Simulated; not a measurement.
# CrK3O8, r2SCAN: a self-consistent calculation at fixed positions

Program: an electronic-structure code (development build), plane waves with its own PAW datasets. The cell is strained, with displaced atoms. It was generated, and needn't be a real material.

## Input

Lengths are in Å, energies in eV and positions fractional. Keys for the starting density, mixing and convergence are left out.

```yaml
crystal:
  lattice:
    - [-3.271956, 3.415544, 3.745815]
    - [3.331513, -3.319303, 3.713391]
    - [3.29193, 3.339277, -3.660751]
  atoms:
    - { symbol: Cr, position: [0.993746, 0.000979, 0.001661] }
    - { symbol: K, position: [0.499904, 0.500769, 0.999128] }
    - { symbol: K, position: [0.750504, 0.250473, 0.494076] }
    - { symbol: K, position: [0.248121, 0.748169, 0.504064] }
    - { symbol: O, position: [0.315053, 0.311249, 0.265161] }
    - { symbol: O, position: [0.682455, 0.951602, 0.002744] }
    - { symbol: O, position: [0.054554, 0.051649, 0.732358] }
    - { symbol: O, position: [0.94993, 0.680056, 0.996037] }
    - { symbol: O, position: [0.220263, 0.218811, 0.407882] }
    - { symbol: O, position: [0.776351, 0.192496, 0.002777] }
    - { symbol: O, position: [0.803752, 0.807982, 0.587222] }
    - { symbol: O, position: [0.191016, 0.77661, 0.994697] }
kpoints:
  mp_grid: { grid: [4, 4, 4], shift: [0.5, 0.0, 0.0] }
magnetization:
  spin_polarized: false
scf:
  occupations: { method: fermi_dirac, width: 0.029 }
  lower_state_search: "off"
hamiltonian:
  pseudopotentials: { kind: paw }
  xc: r2scan
basis:
  ecutwfc: 500
```

## Result

- Free energy: -12552.3942 eV per cell, -1046.0329 eV per atom (its zero depends on the PAW datasets)
- Energy extrapolated to zero smearing: -12552.3771 eV per cell
- Valence electrons: 89
- k-points at the start of the run: 32
- Spin: not polarised

Electrons near each atom are the smooth valence density's integral over a sphere (radii in Å: Cr 1.40, K 1.40, O 0.95). The spheres may overlap, only waves up to 11 Å⁻¹ are summed, and the values aren't ionic charges.

| Atom | Electrons |
|---|---|
| Cr 1 | 15.32 |
| K 2 | 7.86 |
| K 3 | 7.87 |
| K 4 | 7.86 |
| O 5 | 5.83 |
| O 6 | 5.79 |
| O 7 | 5.69 |
| O 8 | 5.75 |
| O 9 | 5.79 |
| O 10 | 5.74 |
| O 11 | 5.64 |
| O 12 | 5.70 |

Long-wave Fourier components of the smooth valence density, as its integral over the cell times exp(-iG·r), in electrons:

| h k l | d, Å | Re | Im |
|---|---|---|---|
| 1 0 0 | 5.070 | 16.3 | 0.35 |
| 0 1 0 | 4.991 | 16.3 | -0.22 |
| 0 1 -1 | 4.943 | 17.1 | 0.29 |
| 1 0 -1 | 4.913 | 15.4 | 0.43 |
| 0 0 1 | 4.742 | 15.7 | -0.18 |
| 1 -1 0 | 4.715 | 15.3 | 0.37 |
| 1 1 -1 | 3.728 | 10.4 | 0.53 |
| 1 -1 1 | 3.377 | 8.66 | 0.18 |
| 1 -1 -1 | 3.311 | 8.11 | 0.58 |
| 1 1 0 | 2.973 | 19.7 | 9.79 |
| 2 0 -1 | 2.934 | 19.7 | -8.83 |
| 0 2 -1 | 2.915 | 19.9 | -9.83 |
| 1 1 -2 | 2.890 | 19.9 | 10.2 |
| 1 0 1 | 2.825 | 0.13 | 12.2 |

This state isn't known to be the ground state.
